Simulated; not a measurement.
# Sb4S4Br4, PBE: a self-consistent calculation at fixed positions

Program: an electronic-structure code (development build), plane waves with its own PAW datasets. The cell is a known structure type with other elements put in, at an estimated volume. It was generated, and needn't be a real material.

## Input

Lengths are in Å, energies in eV and positions fractional. Keys for the starting density, mixing and convergence are left out.

```yaml
crystal:
  lattice:
    - [7.85944, 0.0, 0.0]
    - [0.0, 9.505806, 0.0]
    - [0.0, 0.0, 3.92972]
  atoms:
    - { symbol: Sb, position: [0.138, 0.135, 0.25] }
    - { symbol: Sb, position: [0.862, 0.865, 0.75] }
    - { symbol: Sb, position: [0.638, 0.365, 0.25] }
    - { symbol: Sb, position: [0.362, 0.635, 0.75] }
    - { symbol: S, position: [0.8, 0.04, 0.25] }
    - { symbol: S, position: [0.2, 0.96, 0.75] }
    - { symbol: S, position: [0.3, 0.46, 0.25] }
    - { symbol: S, position: [0.7, 0.54, 0.75] }
    - { symbol: Br, position: [0.48, 0.82, 0.25] }
    - { symbol: Br, position: [0.52, 0.18, 0.75] }
    - { symbol: Br, position: [0.98, 0.68, 0.25] }
    - { symbol: Br, position: [0.02, 0.32, 0.75] }
kpoints:
  mp_grid: { grid: [3, 2, 5], shift: [0.5, 0.0, 0.5] }
magnetization:
  spin_polarized: false
scf:
  occupations: { method: gaussian, width: 0.0213 }
  lower_state_search: "off"
hamiltonian:
  pseudopotentials: { kind: paw }
  xc: pbe
total_charge: 1
basis:
  ecutwfc: 420
```

## Result

- Free energy: -40689.0138 eV per cell, -3390.7511 eV per atom (its zero depends on the PAW datasets)
- Energy extrapolated to zero smearing: -40689.0131 eV per cell
- Valence electrons: 111
- k-points at the start of the run: 12
- Spin: not polarised

Electrons near each atom are the smooth valence density's integral over a sphere (radii in Å: Sb 1.40, S 1.32, Br 1.40). The spheres may overlap, only waves up to 11 Å⁻¹ are summed, and the values aren't ionic charges.

| Atom | Electrons |
|---|---|
| Sb 1 | 12.83 |
| Sb 2 | 12.83 |
| Sb 3 | 12.83 |
| Sb 4 | 12.83 |
| S 5 | 5.19 |
| S 6 | 5.19 |
| S 7 | 5.19 |
| S 8 | 5.19 |
| Br 9 | 6.04 |
| Br 10 | 6.04 |
| Br 11 | 6.04 |
| Br 12 | 6.04 |

Long-wave Fourier components of the smooth valence density, as its integral over the cell times exp(-iG·r), in electrons:

| h k l | d, Å | Re | Im |
|---|---|---|---|
| 1 1 0 | 6.057 | 18.1 | 0.00 |
| 1 -1 0 | 6.057 | 18.1 | 0.00 |
| 0 2 0 | 4.753 | -3.31 | 0.00 |
| 1 2 0 | 4.067 | -23.8 | 0.00 |
| 1 -2 0 | 4.067 | 23.8 | 0.00 |
| 2 0 0 | 3.930 | -2.66 | 0.00 |
| 0 1 1 | 3.632 | -19.6 | 0.00 |
| 0 1 -1 | 3.632 | 19.6 | 0.00 |
| 2 1 0 | 3.632 | -31.2 | 0.00 |
| 2 -1 0 | 3.632 | 31.2 | 0.00 |
| 1 1 1 | 3.297 | -8.60 | 0.00 |
| 1 1 -1 | 3.297 | 8.60 | 0.00 |
| 1 -1 1 | 3.297 | -8.60 | 0.00 |
| 1 -1 -1 | 3.297 | 8.60 | 0.00 |

This state isn't known to be the ground state.
